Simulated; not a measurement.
# Nb2Co2F8, PBE +U: a self-consistent calculation at fixed positions

Program: an electronic-structure code (development build), plane waves with its own PAW datasets. The cell is a known structure type with other elements put in, then strained and with its atoms displaced. It was generated, and needn't be a real material.

## Input

Lengths are in Å, energies in eV and positions fractional. Keys for the starting density, mixing and convergence are left out.

```yaml
crystal:
  lattice:
    - [3.876635, 0.059931, 0.016742]
    - [1.834172, -6.925742, -0.221496]
    - [-0.023286, -0.183978, -5.402312]
  atoms:
    - { symbol: Nb, position: [0.165127, 0.701743, 0.021056] }
    - { symbol: Nb, position: [0.802026, 0.310263, 0.541152] }
    - { symbol: Co, position: [0.59736, 0.83304, 0.479985] }
    - { symbol: Co, position: [0.434778, 0.170605, 0.014364] }
    - { symbol: F, position: [0.321461, 0.413304, 0.795306] }
    - { symbol: F, position: [0.683996, 0.616768, 0.291474] }
    - { symbol: F, position: [0.321359, 0.333767, 0.276068] }
    - { symbol: F, position: [0.665303, 0.684373, 0.766621] }
    - { symbol: F, position: [0.540922, 0.922912, 0.187227] }
    - { symbol: F, position: [0.417083, 0.047953, 0.650624] }
    - { symbol: F, position: [0.91379, 0.172072, 0.977942] }
    - { symbol: F, position: [0.056633, 0.854904, 0.480099] }
kpoints:
  mp_grid: { grid: [5, 3, 4], shift: [0.5, 0.0, 0.0] }
magnetization:
  spin_polarized: true
scf:
  occupations: { method: gaussian, width: 0.0583 }
hamiltonian:
  pseudopotentials: { kind: paw }
  xc: pbe
  hubbard:
    projectors: atomic
    sites:
      - { species: Co, l: d, u_eff: 3.62 }
      - { species: Nb, l: d, u_eff: 2.26 }
basis:
  ecutwfc: 420
```

## Result

- Free energy: -25812.5471 eV per cell, -2151.0456 eV per atom (its zero depends on the PAW datasets)
- Energy extrapolated to zero smearing: -25812.5471 eV per cell
- Valence electrons: 116
- k-points at the start of the run: 31
- Spin: collinear
- Total spin moment of the cell: about 6.0 μB

Electrons near each atom are the smooth valence density's integral over a sphere (radii in Å: Nb 1.40, Co 1.39, F 0.96). The spheres may overlap, only waves up to 11 Å⁻¹ are summed, and the values aren't ionic charges. The spin moments are the program's own, from other spheres that don't overlap.

| Atom | Electrons | Spin moment, μB |
|---|---|---|
| Nb 1 | 10.91 | 1.84 |
| Nb 2 | 10.93 | 1.75 |
| Co 3 | 18.67 | 2.30 |
| Co 4 | 17.08 | -2.46 |
| F 5 | 6.73 | -0.03 |
| F 6 | 6.76 | 0.03 |
| F 7 | 6.74 | -0.03 |
| F 8 | 6.78 | 0.04 |
| F 9 | 6.92 | 0.03 |
| F 10 | 6.77 | 0.04 |
| F 11 | 6.77 | -0.04 |
| F 12 | 6.79 | 0.10 |

Long-wave Fourier components of the smooth valence density, as its integral over the cell times exp(-iG·r), in electrons:

| h k l | d, Å | Re | Im |
|---|---|---|---|
| 0 1 0 | 6.941 | 10.8 | 2.03 |
| 0 0 1 | 5.393 | -1.34 | -2.58 |
| 0 1 1 | 4.404 | 3.34 | -19.1 |
| 0 1 -1 | 4.127 | -7.31 | -14.5 |
| 1 0 0 | 3.762 | -27.8 | 2.51 |
| 1 1 0 | 3.704 | -22.0 | 1.17 |
| 0 2 0 | 3.471 | -25.9 | 3.75 |
| 1 0 -1 | 3.122 | -0.47 | -22.1 |
| 1 1 1 | 3.069 | 3.63 | 23.4 |
| 1 0 1 | 3.050 | 1.21 | -16.0 |
| 1 1 -1 | 3.038 | 1.46 | 13.8 |
| 1 -1 0 | 3.016 | 0.53 | -0.26 |
| 0 2 1 | 3.012 | 1.65 | -31.9 |
| 1 2 0 | 2.928 | -1.58 | -6.05 |

A later search on this cell and these settings reached a state 1.7 meV per atom lower, so the state above isn't the ground state.
